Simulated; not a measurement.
# I2Li2O4H8, PBE: a self-consistent calculation at fixed positions

Program: an electronic-structure code (development build), plane waves with its own PAW datasets. The cell is a slab in vacuum. It was generated, and needn't be a real material.

## Input

Lengths are in Å, energies in eV and positions fractional. Keys for the starting density, mixing and convergence are left out.

```yaml
crystal:
  lattice:
    - [11.272092, 0.0, 0.0]
    - [-0.63786, -5.387047, 0.0]
    - [0.0, 0.0, 20.62429573]
  atoms:
    - { symbol: I, position: [0.042684, 0.520453, 0.47784548] }
    - { symbol: I, position: [0.681249, 0.680427, 0.44800719] }
    - { symbol: Li, position: [0.308484, 0.830078, 0.47442654] }
    - { symbol: Li, position: [0.418749, 0.377962, 0.45091625] }
    - { symbol: O, position: [0.894046, 0.010239, 0.56738157] }
    - { symbol: O, position: [0.367053, 0.556742, 0.53147974] }
    - { symbol: O, position: [0.25617, 0.126987, 0.43261844] }
    - { symbol: O, position: [0.474982, 0.071106, 0.49322552] }
    - { symbol: H, position: [0.81555, 0.959709, 0.54249946] }
    - { symbol: H, position: [0.439617, 0.602358, 0.55819892] }
    - { symbol: H, position: [0.925959, 0.154222, 0.54388216] }
    - { symbol: H, position: [0.328634, 0.40136, 0.55476366] }
    - { symbol: H, position: [0.776152, 0.492613, 0.5581826] }
    - { symbol: H, position: [0.473622, 0.073351, 0.54313177] }
    - { symbol: H, position: [0.176486, 0.153641, 0.44430583] }
    - { symbol: H, position: [0.551397, 0.045569, 0.48003516] }
kpoints:
  mp_grid: { grid: [2, 4, 1], shift: [0.0, 0.0, 0.0] }
magnetization:
  spin_polarized: false
scf:
  occupations: { method: fermi_dirac }
hamiltonian:
  pseudopotentials: { kind: paw }
  xc: pbe
basis:
  ecutwfc: 420
efield:
  axis: 3
  dipole_correction: true
```

## Result

- Free energy: -17832.3377 eV per cell, -1114.5211 eV per atom (its zero depends on the PAW datasets)
- Energy extrapolated to zero smearing: -17832.2422 eV per cell
- Valence electrons: 72
- k-points at the start of the run: 6
- Spin: not polarised

Electrons near each atom are the smooth valence density's integral over a sphere (radii in Å: I 1.40, Li 1.40, O 0.95, H 0.66). The spheres may overlap, only waves up to 11 Å⁻¹ are summed, and the values aren't ionic charges.

| Atom | Electrons |
|---|---|
| I 1 | 14.99 |
| I 2 | 15.00 |
| Li 3 | 2.86 |
| Li 4 | 2.82 |
| O 5 | 5.90 |
| O 6 | 5.93 |
| O 7 | 5.77 |
| O 8 | 5.98 |
| H 9 | 0.91 |
| H 10 | 0.98 |
| H 11 | 1.10 |
| H 12 | 0.91 |
| H 13 | 0.41 |
| H 14 | 0.90 |
| H 15 | 1.08 |
| H 16 | 1.15 |

Long-wave Fourier components of the smooth valence density, as its integral over the cell times exp(-iG·r), in electrons:

| h k l | d, Å | Re | Im |
|---|---|---|---|
| 0 0 1 | 20.624 | -68.4 | -6.90 |
| 1 0 0 | 11.194 | -0.67 | -0.61 |
| 0 0 2 | 10.312 | 58.4 | 12.7 |
| 1 0 1 | 9.838 | 0.25 | 3.14 |
| 1 0 -1 | 9.838 | 1.20 | -1.13 |
| 1 0 2 | 7.584 | -0.17 | -5.68 |
| 1 0 -2 | 7.584 | -1.52 | 1.56 |
| 0 0 3 | 6.875 | -44.2 | -16.7 |
| 1 0 3 | 5.858 | 0.54 | 7.51 |
| 1 0 -3 | 5.858 | 1.37 | -0.52 |
| 2 0 0 | 5.597 | 2.89 | 0.14 |
| 2 0 1 | 5.402 | -11.5 | 3.79 |
| 2 0 -1 | 5.402 | 4.18 | -3.83 |
| 0 1 0 | 5.387 | -10.3 | 8.59 |

This state isn't known to be the ground state.
